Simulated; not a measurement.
# Hf6Sn6Ni4, PBE: a self-consistent calculation at fixed positions

Program: an electronic-structure code (development build), plane waves with its own PAW datasets. The cell is a known structure type with other elements put in, at an estimated volume. It was generated, and needn't be a real material.

## Input

Lengths are in Å, energies in eV and positions fractional. Keys for the starting density, mixing and convergence are left out.

```yaml
crystal:
  lattice:
    - [4.175906, 0.0, 0.0]
    - [2.087953, -5.37494, 0.0]
    - [0.0, 0.0, -14.173665]
  atoms:
    - { symbol: Hf, position: [0.1337, 0.7326, 0.75] }
    - { symbol: Hf, position: [0.8663, 0.2674, 0.25] }
    - { symbol: Sn, position: [0.8342, 0.3316, 0.75] }
    - { symbol: Sn, position: [0.1658, 0.6684, 0.25] }
    - { symbol: Sn, position: [0.109, 0.782, 0.9612] }
    - { symbol: Sn, position: [0.891, 0.218, 0.4612] }
    - { symbol: Sn, position: [0.891, 0.218, 0.0388] }
    - { symbol: Sn, position: [0.109, 0.782, 0.5388] }
    - { symbol: Ni, position: [0.7166, 0.5668, 0.9156] }
    - { symbol: Ni, position: [0.2834, 0.4332, 0.4156] }
    - { symbol: Ni, position: [0.2834, 0.4332, 0.0844] }
    - { symbol: Ni, position: [0.7166, 0.5668, 0.5844] }
    - { symbol: Hf, position: [0.4268, 0.1464, 0.8823] }
    - { symbol: Hf, position: [0.5732, 0.8536, 0.3823] }
    - { symbol: Hf, position: [0.5732, 0.8536, 0.1177] }
    - { symbol: Hf, position: [0.4268, 0.1464, 0.6177] }
kpoints:
  mp_grid: { grid: [5, 4, 2], shift: [0.5, 0.0, 0.5] }
magnetization:
  spin_polarized: false
scf:
  occupations: { method: fermi_dirac }
  lower_state_search: "off"
hamiltonian:
  pseudopotentials: { kind: paw }
  xc: pbe
basis:
  ecutwfc: 420
```

## Result

- Free energy: -153836.6296 eV per cell, -9614.7894 eV per atom (its zero depends on the PAW datasets)
- Energy extrapolated to zero smearing: -153836.4871 eV per cell
- Valence electrons: 312
- k-points at the start of the run: 11
- Spin: not polarised

Electrons near each atom are the smooth valence density's integral over a sphere (radii in Å: Hf 1.40, Sn 1.40, Ni 1.38). The spheres may overlap, only waves up to 11 Å⁻¹ are summed, and the values aren't ionic charges.

| Atom | Electrons |
|---|---|
| Hf 1 | 23.74 |
| Hf 2 | 23.74 |
| Sn 3 | 12.51 |
| Sn 4 | 12.51 |
| Sn 5 | 12.69 |
| Sn 6 | 12.69 |
| Sn 7 | 12.69 |
| Sn 8 | 12.69 |
| Ni 9 | 17.74 |
| Ni 10 | 17.74 |
| Ni 11 | 17.74 |
| Ni 12 | 17.74 |
| Hf 13 | 23.80 |
| Hf 14 | 23.80 |
| Hf 15 | 23.80 |
| Hf 16 | 23.80 |

Long-wave Fourier components of the smooth valence density, as its integral over the cell times exp(-iG·r), in electrons:

| h k l | d, Å | Re | Im |
|---|---|---|---|
| 0 0 2 | 7.087 | 13.3 | 0.00 |
| 0 1 0 | 5.375 | -12.4 | 0.00 |
| 0 1 1 | 5.026 | -0.96 | 0.00 |
| 0 1 -1 | 5.026 | 0.96 | 0.00 |
| 0 1 2 | 4.282 | -1.09 | 0.00 |
| 0 1 -2 | 4.282 | -1.09 | 0.00 |
| 1 0 0 | 3.893 | -17.1 | 0.00 |
| 1 1 0 | 3.893 | -17.1 | 0.00 |
| 1 0 1 | 3.753 | 12.4 | 0.00 |
| 1 0 -1 | 3.753 | -12.4 | 0.00 |
| 1 1 1 | 3.753 | -12.4 | 0.00 |
| 1 1 -1 | 3.753 | 12.4 | 0.00 |
| 0 1 3 | 3.549 | 21.9 | 0.00 |
| 0 1 -3 | 3.549 | -21.9 | 0.00 |

This state isn't known to be the ground state.
